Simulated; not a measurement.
# La4Pb2Zn9, a composed functional: a self-consistent calculation at fixed positions

Program: an electronic-structure code (development build), plane waves with its own PAW datasets. The cell is a crystal's, with a point defect. It was generated, and needn't be a real material.

## Input

Lengths are in Å, energies in eV and positions fractional. Keys for the starting density, mixing and convergence are left out.

```yaml
crystal:
  lattice:
    - [4.654522, 0.067419, 0.104005]
    - [2.202656, -8.573225, -0.050843]
    - [-0.209429, -0.11205, -9.347498]
  atoms:
    - { symbol: La, position: [0.757069, 0.415402, 0.750887] }
    - { symbol: La, position: [0.210658, 0.587866, 0.245004] }
    - { symbol: La, position: [0.997623, 0.999871, 0.010937] }
    - { symbol: La, position: [0.996811, 0.992526, 0.502029] }
    - { symbol: Pb, position: [0.453046, 0.116216, 0.755382] }
    - { symbol: Pb, position: [0.575143, 0.887714, 0.238543] }
    - { symbol: Zn, position: [0.196991, 0.626914, 0.889115] }
    - { symbol: Zn, position: [0.828885, 0.375211, 0.402716] }
    - { symbol: Zn, position: [0.802447, 0.374692, 0.098783] }
    - { symbol: Zn, position: [0.183227, 0.639142, 0.624164] }
    - { symbol: Zn, position: [0.315963, 0.337187, 0.993084] }
    - { symbol: Zn, position: [0.649578, 0.688447, 0.487525] }
    - { symbol: Zn, position: [0.647992, 0.695758, 0.023846] }
    - { symbol: Zn, position: [0.316504, 0.316892, 0.51017] }
    - { symbol: Zn, position: [0.619332, 0.798954, 0.74129] }
kpoints:
  mp_grid: { grid: [4, 2, 2], shift: [0.5, 0.0, 0.0] }
magnetization:
  spin_polarized: false
scf:
  occupations: { method: gaussian, width: 0.047 }
  lower_state_search: "off"
hamiltonian:
  pseudopotentials: { kind: paw }
  xc: { exchange: { pbe: 0.5, slater: 0.5 }, correlation: vwn5 }
basis:
  ecutwfc: 420
```

## Result

- Free energy: -78093.1487 eV per cell, -5206.2099 eV per atom (its zero depends on the PAW datasets)
- Energy extrapolated to zero smearing: -78093.1439 eV per cell
- Valence electrons: 180
- k-points at the start of the run: 8
- Spin: not polarised

Electrons near each atom are the smooth valence density's integral over a sphere (radii in Å: La 1.40, Pb 1.40, Zn 1.40). The spheres may overlap, only waves up to 11 Å⁻¹ are summed, and the values aren't ionic charges.

| Atom | Electrons |
|---|---|
| La 1 | 8.20 |
| La 2 | 8.19 |
| La 3 | 8.15 |
| La 4 | 8.14 |
| Pb 5 | 12.22 |
| Pb 6 | 12.25 |
| Zn 7 | 11.30 |
| Zn 8 | 11.21 |
| Zn 9 | 11.25 |
| Zn 10 | 11.29 |
| Zn 11 | 11.26 |
| Zn 12 | 11.27 |
| Zn 13 | 11.30 |
| Zn 14 | 11.21 |
| Zn 15 | 11.19 |

Long-wave Fourier components of the smooth valence density, as its integral over the cell times exp(-iG·r), in electrons:

| h k l | d, Å | Re | Im |
|---|---|---|---|
| 0 0 1 | 9.339 | 1.60 | 11.7 |
| 0 1 0 | 8.602 | -24.7 | 13.2 |
| 0 1 1 | 6.401 | -3.44 | 2.24 |
| 0 1 -1 | 6.256 | 1.46 | -1.75 |
| 0 0 2 | 4.669 | 17.4 | -5.47 |
| 1 0 0 | 4.521 | -16.0 | 6.46 |
| 1 1 0 | 4.457 | -17.1 | -3.75 |
| 0 2 0 | 4.301 | -14.8 | 9.35 |
| 1 0 -1 | 4.150 | -16.1 | 7.38 |
| 0 1 2 | 4.144 | -12.7 | -13.2 |
| 1 1 -1 | 4.081 | 17.1 | 6.93 |
| 0 1 -2 | 4.065 | -20.9 | -9.82 |
| 1 0 1 | 3.993 | 11.9 | -8.68 |
| 1 1 1 | 3.967 | -13.6 | -2.69 |

This state isn't known to be the ground state.
